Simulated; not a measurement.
# Bi2As2O8, PBE: a self-consistent calculation at fixed positions

Program: an electronic-structure code (development build), plane waves with its own PAW datasets. The cell is strained, with displaced atoms. It was generated, and needn't be a real material.

## Input

Lengths are in Å, energies in eV and positions fractional. Keys for the starting density, mixing and convergence are left out.

```yaml
crystal:
  lattice:
    - [-0.016492, 5.116287, 0.001695]
    - [5.166308, -0.016492, -0.01562]
    - [2.592896, 2.547946, -6.055908]
  atoms:
    - { symbol: Bi, position: [0.456059, 0.477588, 0.062303] }
    - { symbol: Bi, position: [0.265648, 0.74948, 0.495428] }
    - { symbol: As, position: [0.985435, 0.978579, 0.019255] }
    - { symbol: As, position: [0.774447, 0.266481, 0.46295] }
    - { symbol: O, position: [0.209195, 0.29544, 0.836706] }
    - { symbol: O, position: [0.032772, 0.178354, 0.334319] }
    - { symbol: O, position: [0.9505, 0.823274, 0.860516] }
    - { symbol: O, position: [0.650406, 0.457606, 0.328675] }
    - { symbol: O, position: [0.508067, 0.935291, 0.676913] }
    - { symbol: O, position: [0.724245, 0.076238, 0.160174] }
    - { symbol: O, position: [0.815102, 0.383819, 0.667567] }
    - { symbol: O, position: [0.117163, 0.757571, 0.157465] }
kpoints:
  mp_grid: { grid: [4, 4, 3], shift: [0.0, 0.5, 0.5] }
magnetization:
  spin_polarized: false
scf:
  occupations: { method: gaussian, width: 0.013 }
  lower_state_search: "off"
hamiltonian:
  pseudopotentials: { kind: paw }
  xc: pbe
basis:
  ecutwfc: 420
```

## Result

- Free energy: -39032.8467 eV per cell, -3252.7372 eV per atom (its zero depends on the PAW datasets)
- Energy extrapolated to zero smearing: -39032.8467 eV per cell
- Valence electrons: 108
- k-points at the start of the run: 24
- Spin: not polarised

Electrons near each atom are the smooth valence density's integral over a sphere (radii in Å: Bi 1.40, As 1.40, O 0.95). The spheres may overlap, only waves up to 11 Å⁻¹ are summed, and the values aren't ionic charges.

| Atom | Electrons |
|---|---|
| Bi 1 | 12.43 |
| Bi 2 | 12.37 |
| As 3 | 17.97 |
| As 4 | 18.11 |
| O 5 | 5.69 |
| O 6 | 6.08 |
| O 7 | 5.78 |
| O 8 | 6.25 |
| O 9 | 5.57 |
| O 10 | 5.93 |
| O 11 | 5.60 |
| O 12 | 6.00 |

Long-wave Fourier components of the smooth valence density, as its integral over the cell times exp(-iG·r), in electrons:

| h k l | d, Å | Re | Im |
|---|---|---|---|
| 0 0 1 | 6.049 | 1.21 | -9.50 |
| 0 1 1 | 4.761 | 3.82 | 9.79 |
| 0 1 0 | 4.741 | 3.96 | -6.26 |
| 1 0 0 | 4.713 | 10.9 | 5.99 |
| 1 0 1 | 4.711 | 12.0 | -7.49 |
| 1 -1 0 | 3.647 | -2.68 | 0.78 |
| 1 1 1 | 3.624 | 1.24 | 1.77 |
| 0 1 2 | 3.188 | 11.1 | 0.78 |
| 0 1 -1 | 3.170 | 10.6 | 5.01 |
| 1 0 -1 | 3.168 | 3.16 | -6.47 |
| 1 0 2 | 3.166 | 3.58 | 7.78 |
| 1 -1 -1 | 3.130 | 37.6 | 0.85 |
| 1 -1 1 | 3.117 | 38.1 | -3.52 |
| 1 1 2 | 3.114 | 38.3 | 0.12 |

This state isn't known to be the ground state.
